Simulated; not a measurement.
# BRh, a composed functional: a self-consistent calculation at fixed positions

Program: an electronic-structure code (development build), plane waves with its own PAW datasets. The cell is a known structure type with other elements put in, at an estimated volume. It was generated, and needn't be a real material.

## Input

Lengths are in Å, energies in eV and positions fractional. Keys for the starting density, mixing and convergence are left out.

```yaml
crystal:
  lattice:
    - [2.63047259, 0.0, 0.0]
    - [0.0, 2.63047259, 0.0]
    - [0.0, 0.0, 2.63047259]
  atoms:
    - { symbol: B, position: [0.0, 0.0, 0.0] }
    - { symbol: Rh, position: [0.5, 0.5, 0.5] }
kpoints:
  mp_grid: { grid: [7, 7, 7], shift: [0.0, 0.0, 0.0] }
magnetization:
  spin_polarized: false
scf:
  occupations: { method: fermi_dirac }
  lower_state_search: "off"
hamiltonian:
  pseudopotentials: { kind: paw }
  xc: { exchange: r2scan, correlation: pbesol }
basis:
  ecutwfc: 500
```

## Result

- Free energy: -6580.0058 eV per cell, -3290.0029 eV per atom (its zero depends on the PAW datasets)
- Energy extrapolated to zero smearing: -6580.0000 eV per cell
- Valence electrons: 20
- k-points at the start of the run: 20
- Spin: not polarised

Electrons near each atom are the smooth valence density's integral over a sphere (radii in Å: B 1.15, Rh 1.40). The spheres may overlap, only waves up to 11 Å⁻¹ are summed, and the values aren't ionic charges.

| Atom | Electrons |
|---|---|
| B 1 | 3.00 |
| Rh 2 | 17.05 |

Long-wave Fourier components of the smooth valence density, as its integral over the cell times exp(-iG·r), in electrons:

| h k l | d, Å | Re | Im |
|---|---|---|---|
| 0 0 1 | 2.631 | -8.45 | 0.00 |
| 0 1 0 | 2.631 | -8.45 | 0.00 |
| 1 0 0 | 2.631 | -8.45 | 0.00 |
| 0 1 1 | 1.860 | 6.21 | 0.00 |
| 0 1 -1 | 1.860 | 6.21 | 0.00 |
| 1 0 1 | 1.860 | 6.21 | 0.00 |
| 1 0 -1 | 1.860 | 6.21 | 0.00 |
| 1 1 0 | 1.860 | 6.21 | 0.00 |
| 1 -1 0 | 1.860 | 6.21 | 0.00 |
| 1 1 1 | 1.519 | -3.87 | 0.00 |
| 1 1 -1 | 1.519 | -3.87 | 0.00 |
| 1 -1 1 | 1.519 | -3.87 | 0.00 |
| 1 -1 -1 | 1.519 | -3.87 | 0.00 |
| 0 0 2 | 1.315 | 2.51 | 0.00 |

This state isn't known to be the ground state.
